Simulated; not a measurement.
# YbS2Rh, a composed functional: a self-consistent calculation at fixed positions

Program: an electronic-structure code (development build), plane waves with its own PAW datasets. The cell is a known structure type with other elements put in, at an estimated volume. It was generated, and needn't be a real material.

## Input

Lengths are in Å, energies in eV and positions fractional. Keys for the starting density, mixing and convergence are left out.

```yaml
crystal:
  lattice:
    - [1.80020663, 3.11804219, 0.0]
    - [-1.80020663, 3.11804219, 0.0]
    - [0.0, -2.07869513, 6.83124939]
  atoms:
    - { symbol: Yb, position: [0.5, 0.5, 0.5], spin: 1.0 }
    - { symbol: S, position: [0.2308, 0.2308, 0.6924] }
    - { symbol: S, position: [0.7692, 0.7692, 0.3076] }
    - { symbol: Rh, position: [0.0, 0.0, 0.0], spin: -1.0 }
kpoints:
  mp_grid: { grid: [6, 6, 3], shift: [0, 0, 0] }
magnetization:
  spin_polarized: true
scf:
  occupations: { method: fermi_dirac }
hamiltonian:
  pseudopotentials: { kind: paw }
  xc: { preset: r2scan0, exx: 0.227 }
basis:
  ecutwfc: 500
```

## Result

- Free energy: -22029.6048 eV per cell, -5507.4012 eV per atom (its zero depends on the PAW datasets)
- Energy extrapolated to zero smearing: -22029.6048 eV per cell
- Valence electrons: 53
- k-points at the start of the run: 34
- Spin: collinear
- Total spin moment of the cell: about -1.0 μB

Electrons near each atom are the smooth valence density's integral over a sphere (radii in Å: Yb 1.40, S 1.32, Rh 1.40). The spheres may overlap, only waves up to 11 Å⁻¹ are summed, and the values aren't ionic charges. The spin moments are the program's own, from other spheres that don't overlap.

| Atom | Electrons | Spin moment, μB |
|---|---|---|
| Yb 1 | 22.40 | 0.95 |
| S 2 | 5.66 | -0.06 |
| S 3 | 5.66 | -0.06 |
| Rh 4 | 15.62 | -1.75 |

Long-wave Fourier components of the smooth valence density, as its integral over the cell times exp(-iG·r), in electrons:

| h k l | d, Å | Re | Im |
|---|---|---|---|
| 0 0 1 | 6.831 | -10.1 | 0.00 |
| 0 0 2 | 3.416 | 24.4 | 0.00 |
| 1 1 -1 | 3.083 | -4.92 | 0.00 |
| 0 1 0 | 3.083 | -4.92 | 0.00 |
| 1 0 0 | 3.083 | -4.92 | 0.00 |
| 0 1 -1 | 2.983 | 21.7 | 0.00 |
| 1 0 -1 | 2.983 | 21.7 | 0.00 |
| 1 1 0 | 2.983 | 21.7 | 0.00 |
| 0 1 1 | 2.664 | 28.4 | 0.00 |
| 1 0 1 | 2.664 | 28.4 | 0.00 |
| 1 1 -2 | 2.664 | 28.4 | 0.00 |
| 0 1 -2 | 2.482 | -3.19 | 0.00 |
| 1 0 -2 | 2.482 | -3.19 | 0.00 |
| 1 1 1 | 2.482 | -3.19 | 0.00 |

This state isn't known to be the ground state.
